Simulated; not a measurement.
# ScZn4Al8, PBE: a self-consistent calculation at fixed positions

Program: an electronic-structure code (development build), plane waves with its own PAW datasets. The cell is a known structure type with other elements put in, then strained and with its atoms displaced. It was generated, and needn't be a real material.

## Input

Lengths are in Å, energies in eV and positions fractional. Keys for the starting density, mixing and convergence are left out.

```yaml
crystal:
  lattice:
    - [-0.068778, -0.00745, 5.117929]
    - [4.269975, -4.363423, 2.505827]
    - [4.373386, 4.398055, -2.625011]
  atoms:
    - { symbol: Sc, position: [0.037941, 0.975604, 0.995732] }
    - { symbol: Zn, position: [0.549609, 0.981649, 0.495491] }
    - { symbol: Zn, position: [0.541411, 0.497254, 0.030335] }
    - { symbol: Zn, position: [0.999034, 0.015325, 0.525445] }
    - { symbol: Zn, position: [0.964626, 0.510445, 0.93975] }
    - { symbol: Al, position: [0.487592, 0.783932, 0.767884] }
    - { symbol: Al, position: [0.266077, 0.201698, 0.789897] }
    - { symbol: Al, position: [0.502797, 0.237026, 0.236265] }
    - { symbol: Al, position: [0.702115, 0.763737, 0.199641] }
    - { symbol: Al, position: [0.95511, 0.353596, 0.349351] }
    - { symbol: Al, position: [0.302441, 0.680432, 0.329398] }
    - { symbol: Al, position: [0.061059, 0.7001, 0.717091] }
    - { symbol: Al, position: [0.663591, 0.372819, 0.697083] }
kpoints:
  mp_grid: { grid: [4, 3, 3], shift: [0.0, 0.5, 0.5] }
magnetization:
  spin_polarized: false
scf:
  occupations: { method: fermi_dirac }
  lower_state_search: "off"
hamiltonian:
  pseudopotentials: { kind: paw }
  xc: pbe
basis:
  ecutwfc: 420
```

## Result

- Free energy: -19707.3978 eV per cell, -1515.9537 eV per atom (its zero depends on the PAW datasets)
- Energy extrapolated to zero smearing: -19707.2977 eV per cell
- Valence electrons: 83
- k-points at the start of the run: 19
- Spin: not polarised

Electrons near each atom are the smooth valence density's integral over a sphere (radii in Å: Sc 1.40, Zn 1.40, Al 1.40). The spheres may overlap, only waves up to 11 Å⁻¹ are summed, and the values aren't ionic charges.

| Atom | Electrons |
|---|---|
| Sc 1 | 9.72 |
| Zn 2 | 11.68 |
| Zn 3 | 12.00 |
| Zn 4 | 11.91 |
| Zn 5 | 11.99 |
| Al 6 | 2.68 |
| Al 7 | 2.41 |
| Al 8 | 2.34 |
| Al 9 | 2.50 |
| Al 10 | 2.22 |
| Al 11 | 2.23 |
| Al 12 | 2.56 |
| Al 13 | 2.48 |

Long-wave Fourier components of the smooth valence density, as its integral over the cell times exp(-iG·r), in electrons:

| h k l | d, Å | Re | Im |
|---|---|---|---|
| 0 0 1 | 6.174 | 6.86 | 4.19 |
| 0 1 0 | 6.125 | 6.39 | 2.98 |
| 1 0 -1 | 4.456 | 5.00 | -8.08 |
| 1 1 -1 | 4.423 | 5.71 | -2.35 |
| 1 0 0 | 4.412 | 6.66 | 5.52 |
| 0 1 -1 | 4.377 | -28.8 | 1.68 |
| 1 1 0 | 4.351 | 7.52 | -4.34 |
| 0 1 1 | 4.320 | -29.6 | 1.84 |
| 1 0 -2 | 3.134 | 5.10 | -1.78 |
| 1 1 -2 | 3.133 | 7.44 | 9.28 |
| 1 -1 -1 | 3.117 | 5.37 | -8.98 |
| 1 -1 0 | 3.112 | 6.17 | -3.27 |
| 1 0 1 | 3.088 | 5.65 | 6.34 |
| 0 0 2 | 3.087 | 33.6 | 1.31 |

This state isn't known to be the ground state.
